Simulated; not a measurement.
# Hg2Pt2Cs2Se6, PBEsol: a self-consistent calculation at fixed positions

Program: an electronic-structure code (development build), plane waves with its own PAW datasets. The cell is a known structure type with other elements put in, then strained and with its atoms displaced. It was generated, and needn't be a real material.

## Input

Lengths are in Å, energies in eV and positions fractional. Keys for the starting density, mixing and convergence are left out.

```yaml
crystal:
  lattice:
    - [4.119421, 0.0191, -0.038533]
    - [2.024835, -7.470715, 0.127177]
    - [0.09988, 0.207883, -10.652553]
  atoms:
    - { symbol: Hg, position: [0.423954, 0.108099, 0.733961] }
    - { symbol: Hg, position: [0.533092, 0.934163, 0.264116] }
    - { symbol: Pt, position: [0.020835, 0.977007, 0.972722] }
    - { symbol: Pt, position: [0.965686, 0.001463, 0.509892] }
    - { symbol: Cs, position: [0.677731, 0.509494, 0.763871] }
    - { symbol: Cs, position: [0.368268, 0.450142, 0.258966] }
    - { symbol: Se, position: [0.346981, 0.253572, 0.941529] }
    - { symbol: Se, position: [0.635089, 0.763493, 0.45189] }
    - { symbol: Se, position: [0.657354, 0.724499, 0.047174] }
    - { symbol: Se, position: [0.435124, 0.223765, 0.55462] }
    - { symbol: Se, position: [0.075377, 0.905346, 0.747091] }
    - { symbol: Se, position: [0.986145, 0.10245, 0.256731] }
kpoints:
  mp_grid: { grid: [5, 3, 2], shift: [0.5, 0.5, 0.5] }
magnetization:
  spin_polarized: false
scf:
  occupations: { method: fermi_dirac, width: 0.0123 }
  lower_state_search: "off"
hamiltonian:
  pseudopotentials: { kind: paw }
  xc: pbesol
basis:
  ecutwfc: 420
```

## Result

- Free energy: -95820.1854 eV per cell, -7985.0154 eV per atom (its zero depends on the PAW datasets)
- Energy extrapolated to zero smearing: -95820.1831 eV per cell
- Valence electrons: 190
- k-points at the start of the run: 15
- Spin: not polarised

Electrons near each atom are the smooth valence density's integral over a sphere (radii in Å: Hg 1.40, Pt 1.40, Cs 1.40, Se 1.40). The spheres may overlap, only waves up to 11 Å⁻¹ are summed, and the values aren't ionic charges.

| Atom | Electrons |
|---|---|
| Hg 1 | 19.19 |
| Hg 2 | 18.92 |
| Pt 3 | 16.65 |
| Pt 4 | 16.81 |
| Cs 5 | 6.70 |
| Cs 6 | 6.70 |
| Se 7 | 14.96 |
| Se 8 | 15.01 |
| Se 9 | 14.80 |
| Se 10 | 15.48 |
| Se 11 | 15.24 |
| Se 12 | 15.23 |

Long-wave Fourier components of the smooth valence density, as its integral over the cell times exp(-iG·r), in electrons:

| h k l | d, Å | Re | Im |
|---|---|---|---|
| 0 0 1 | 10.645 | -4.54 | 5.59 |
| 0 1 0 | 7.476 | 74.8 | -4.34 |
| 0 1 -1 | 6.233 | -26.9 | 0.79 |
| 0 1 1 | 6.009 | 6.86 | 5.32 |
| 0 0 2 | 5.322 | 0.42 | 5.89 |
| 0 1 -2 | 4.418 | -7.79 | 6.52 |
| 0 1 2 | 4.258 | -12.5 | 10.9 |
| 1 0 0 | 3.980 | -17.3 | -1.87 |
| 1 1 0 | 3.962 | -12.6 | -0.40 |
| 1 0 1 | 3.763 | 27.7 | -5.19 |
| 0 2 0 | 3.738 | 5.80 | -3.71 |
| 1 1 1 | 3.722 | -17.0 | -2.30 |
| 1 1 -1 | 3.704 | 16.8 | -11.1 |
| 1 0 -1 | 3.694 | -13.2 | -9.16 |

This state isn't known to be the ground state.
